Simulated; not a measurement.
# Sm3Pd3Tl3, PBE: a self-consistent calculation at fixed positions

Program: an electronic-structure code (development build), plane waves with its own PAW datasets. The cell is disordered. It was generated, and needn't be a real material.

## Input

Lengths are in Å, energies in eV and positions fractional. Keys for the starting density, mixing and convergence are left out.

```yaml
crystal:
  lattice:
    - [5.941832, -0.842036, -1.954222]
    - [-1.447229, 6.309418, -0.077349]
    - [-1.020155, -0.650437, 6.336376]
  atoms:
    - { symbol: Sm, position: [0.913967, 0.763699, 0.89545] }
    - { symbol: Sm, position: [0.94508, 0.259562, 0.746636] }
    - { symbol: Sm, position: [0.843226, 0.636063, 0.355449] }
    - { symbol: Pd, position: [0.367316, 0.975995, 0.482206] }
    - { symbol: Tl, position: [0.306443, 0.588522, 0.239193] }
    - { symbol: Tl, position: [0.548148, 0.911038, 0.080854] }
    - { symbol: Tl, position: [0.045405, 0.215636, 0.33162] }
    - { symbol: Pd, position: [0.368592, 0.207733, 0.163513] }
    - { symbol: Pd, position: [0.342105, 0.60793, 0.66889] }
kpoints:
  mp_grid: { grid: [4, 3, 3], shift: [0.0, 0.0, 0.5] }
magnetization:
  spin_polarized: false
scf:
  occupations: { method: fermi_dirac }
  lower_state_search: "off"
hamiltonian:
  pseudopotentials: { kind: paw }
  xc: pbe
basis:
  ecutwfc: 420
```

## Result

- Free energy: -79970.6691 eV per cell, -8885.6299 eV per atom (its zero depends on the PAW datasets)
- Energy extrapolated to zero smearing: -79969.4680 eV per cell
- Valence electrons: 141
- k-points at the start of the run: 19
- Spin: not polarised

Electrons near each atom are the smooth valence density's integral over a sphere (radii in Å: Sm 1.40, Pd 1.40, Tl 1.40). The spheres may overlap, only waves up to 11 Å⁻¹ are summed, and the values aren't ionic charges.

| Atom | Electrons |
|---|---|
| Sm 1 | 13.80 |
| Sm 2 | 13.77 |
| Sm 3 | 13.81 |
| Pd 4 | 17.29 |
| Tl 5 | 11.71 |
| Tl 6 | 11.55 |
| Tl 7 | 11.60 |
| Pd 8 | 17.43 |
| Pd 9 | 17.41 |

Long-wave Fourier components of the smooth valence density, as its integral over the cell times exp(-iG·r), in electrons:

| h k l | d, Å | Re | Im |
|---|---|---|---|
| 0 1 0 | 5.880 | 1.52 | 7.82 |
| 0 0 1 | 5.590 | -8.40 | -15.8 |
| 1 0 -1 | 5.329 | 9.68 | -1.60 |
| 1 0 0 | 5.164 | -3.33 | -24.1 |
| 1 -1 0 | 5.048 | -3.34 | 8.53 |
| 0 1 -1 | 4.719 | 13.5 | 6.10 |
| 1 -1 -1 | 4.345 | 29.7 | 6.22 |
| 1 1 -1 | 3.644 | -9.07 | -4.77 |
| 0 1 1 | 3.605 | -5.07 | -7.33 |
| 1 -1 1 | 3.342 | -5.55 | -9.43 |
| 1 1 0 | 3.269 | -18.8 | -7.33 |
| 1 0 -2 | 3.212 | 10.6 | -29.8 |
| 1 -2 0 | 3.181 | -15.2 | -10.7 |
| 1 0 1 | 3.104 | -6.66 | 21.6 |

This state isn't known to be the ground state.
